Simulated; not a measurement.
# Bi4Se4Te2NiO2H2, PBE: a self-consistent calculation at fixed positions

Program: an electronic-structure code (development build), plane waves with its own PAW datasets. The cell is a stack of two films. It was generated, and needn't be a real material.

## Input

Lengths are in Å, energies in eV and positions fractional. Keys for the starting density, mixing and convergence are left out.

```yaml
crystal:
  lattice:
    - [3.853152, 0.079268, 0.097568]
    - [-1.995224, -3.20806, -0.111619]
    - [0.773658, 0.575319, 29.59253]
  atoms:
    - { symbol: Bi, position: [0.087728, 0.812782, 0.132388] }
    - { symbol: Bi, position: [0.401755, 0.451612, 0.57165] }
    - { symbol: Bi, position: [0.40809, 0.475435, 0.303729] }
    - { symbol: Bi, position: [0.759369, 0.147662, 0.743888] }
    - { symbol: Se, position: [0.079993, 0.817014, 0.380215] }
    - { symbol: Se, position: [0.400262, 0.480627, 0.820409] }
    - { symbol: Se, position: [0.417546, 0.504919, 0.057716] }
    - { symbol: Se, position: [0.712469, 0.139321, 0.499354] }
    - { symbol: Te, position: [0.741069, 0.156739, 0.218073] }
    - { symbol: Te, position: [0.076677, 0.796069, 0.654802] }
    - { symbol: Ni, position: [0.598452, 0.652562, 0.954483] }
    - { symbol: O, position: [0.223885, 0.975686, 0.984427] }
    - { symbol: O, position: [0.912577, 0.308373, 0.931208] }
    - { symbol: H, position: [0.275077, 0.998284, 0.892132] }
    - { symbol: H, position: [0.877175, 0.283661, 0.903796] }
kpoints:
  mp_grid: { grid: [6, 6, 1], shift: [0.5, 0.5, 0.0] }
magnetization:
  spin_polarized: false
scf:
  occupations: { method: fermi_dirac }
  lower_state_search: "off"
hamiltonian:
  pseudopotentials: { kind: paw }
  xc: pbe
basis:
  ecutwfc: 420
```

## Result

- Free energy: -92419.7347 eV per cell, -6161.3156 eV per atom (its zero depends on the PAW datasets)
- Energy extrapolated to zero smearing: -92419.5485 eV per cell
- Valence electrons: 188
- k-points at the start of the run: 18
- Spin: not polarised

Electrons near each atom are the smooth valence density's integral over a sphere (radii in Å: Bi 1.40, Se 1.40, Te 1.40, Ni 1.38, O 0.95, H 0.66). The spheres may overlap, only waves up to 11 Å⁻¹ are summed, and the values aren't ionic charges.

| Atom | Electrons |
|---|---|
| Bi 1 | 12.65 |
| Bi 2 | 12.65 |
| Bi 3 | 12.62 |
| Bi 4 | 12.62 |
| Se 5 | 14.67 |
| Se 6 | 14.67 |
| Se 7 | 14.64 |
| Se 8 | 14.72 |
| Te 9 | 14.01 |
| Te 10 | 14.02 |
| Ni 11 | 16.92 |
| O 12 | 5.30 |
| O 13 | 5.83 |
| H 14 | 0.44 |
| H 15 | 1.53 |

Long-wave Fourier components of the smooth valence density, as its integral over the cell times exp(-iG·r), in electrons:

| h k l | d, Å | Re | Im |
|---|---|---|---|
| 0 0 1 | 29.547 | 9.70 | 1.00 |
| 0 0 2 | 14.774 | 5.58 | -3.72 |
| 0 0 3 | 9.849 | 9.97 | 7.40 |
| 0 0 4 | 7.387 | 8.34 | -3.86 |
| 0 0 5 | 5.910 | 4.04 | 21.8 |
| 0 0 6 | 4.925 | 5.46 | 9.93 |
| 0 0 7 | 4.221 | -31.2 | 27.7 |
| 0 0 8 | 3.693 | -8.14 | 10.5 |
| 1 -1 1 | 3.351 | 13.0 | 16.2 |
| 1 -1 0 | 3.348 | 15.1 | 6.20 |
| 1 -1 2 | 3.311 | 5.66 | 9.15 |
| 1 -1 -1 | 3.304 | 30.9 | 4.85 |
| 0 0 9 | 3.283 | -30.4 | 5.74 |
| 1 -1 3 | 3.233 | 7.55 | -10.5 |

This state isn't known to be the ground state.
